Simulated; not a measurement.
# Sm2Cs2Se6Zn2, PBE: a self-consistent calculation at fixed positions

Program: an electronic-structure code (development build), plane waves with its own PAW datasets. The cell matches entry 4317670 of the Crystallography Open Database, at 1.015 times its volume per atom.

## Input

Lengths are in Å, energies in eV and positions fractional. Keys for the starting density, mixing and convergence are left out.

```yaml
crystal:
  lattice:
    - [4.21407, 0.0, 0.0]
    - [2.107035, -7.915137, 0.0]
    - [0.0, 0.0, -11.156459]
  atoms:
    - { symbol: Sm, position: [0.0, 0.0, 0.0] }
    - { symbol: Sm, position: [0.0, 0.0, 0.5] }
    - { symbol: Cs, position: [0.74053, 0.51894, 0.75] }
    - { symbol: Cs, position: [0.25947, 0.48106, 0.25] }
    - { symbol: Se, position: [0.37981, 0.24038, 0.93795] }
    - { symbol: Se, position: [0.62019, 0.75962, 0.43795] }
    - { symbol: Se, position: [0.62019, 0.75962, 0.06205] }
    - { symbol: Se, position: [0.37981, 0.24038, 0.56205] }
    - { symbol: Se, position: [0.05473, 0.89054, 0.75] }
    - { symbol: Se, position: [0.94527, 0.10946, 0.25] }
    - { symbol: Zn, position: [0.45985, 0.0803, 0.75] }
    - { symbol: Zn, position: [0.54015, 0.9197, 0.25] }
kpoints:
  mp_grid: { grid: [5, 3, 2], shift: [0.5, 0.0, 0.0] }
magnetization:
  spin_polarized: false
scf:
  occupations: { method: fermi_dirac }
  lower_state_search: "off"
hamiltonian:
  pseudopotentials: { kind: paw }
  xc: pbe
basis:
  ecutwfc: 420
```

## Result

- Free energy: -67290.7686 eV per cell, -5607.5640 eV per atom (its zero depends on the PAW datasets)
- Energy extrapolated to zero smearing: -67289.9606 eV per cell
- Valence electrons: 170
- k-points at the start of the run: 16
- Spin: not polarised

Electrons near each atom are the smooth valence density's integral over a sphere (radii in Å: Sm 1.40, Cs 1.40, Se 1.40, Zn 1.40). The spheres may overlap, only waves up to 11 Å⁻¹ are summed, and the values aren't ionic charges.

| Atom | Electrons |
|---|---|
| Sm 1 | 13.65 |
| Sm 2 | 13.65 |
| Cs 3 | 6.71 |
| Cs 4 | 6.71 |
| Se 5 | 15.08 |
| Se 6 | 15.08 |
| Se 7 | 15.08 |
| Se 8 | 15.08 |
| Se 9 | 15.11 |
| Se 10 | 15.11 |
| Zn 11 | 11.32 |
| Zn 12 | 11.32 |

Long-wave Fourier components of the smooth valence density, as its integral over the cell times exp(-iG·r), in electrons:

| h k l | d, Å | Re | Im |
|---|---|---|---|
| 0 1 0 | 7.915 | 60.4 | 0.00 |
| 0 1 1 | 6.455 | 12.6 | 0.00 |
| 0 1 -1 | 6.455 | -12.6 | 0.00 |
| 0 0 2 | 5.578 | 4.23 | 0.00 |
| 0 1 2 | 4.560 | -1.83 | 0.00 |
| 0 1 -2 | 4.560 | -1.83 | 0.00 |
| 1 0 0 | 4.072 | -10.6 | 0.00 |
| 1 1 0 | 4.072 | -10.6 | 0.00 |
| 0 2 0 | 3.958 | -4.93 | 0.00 |
| 1 0 1 | 3.825 | 17.3 | 0.00 |
| 1 0 -1 | 3.825 | -17.3 | 0.00 |
| 1 1 1 | 3.825 | -17.3 | 0.00 |
| 1 1 -1 | 3.825 | 17.3 | 0.00 |
| 0 2 1 | 3.730 | -4.22 | 0.00 |

This state isn't known to be the ground state.
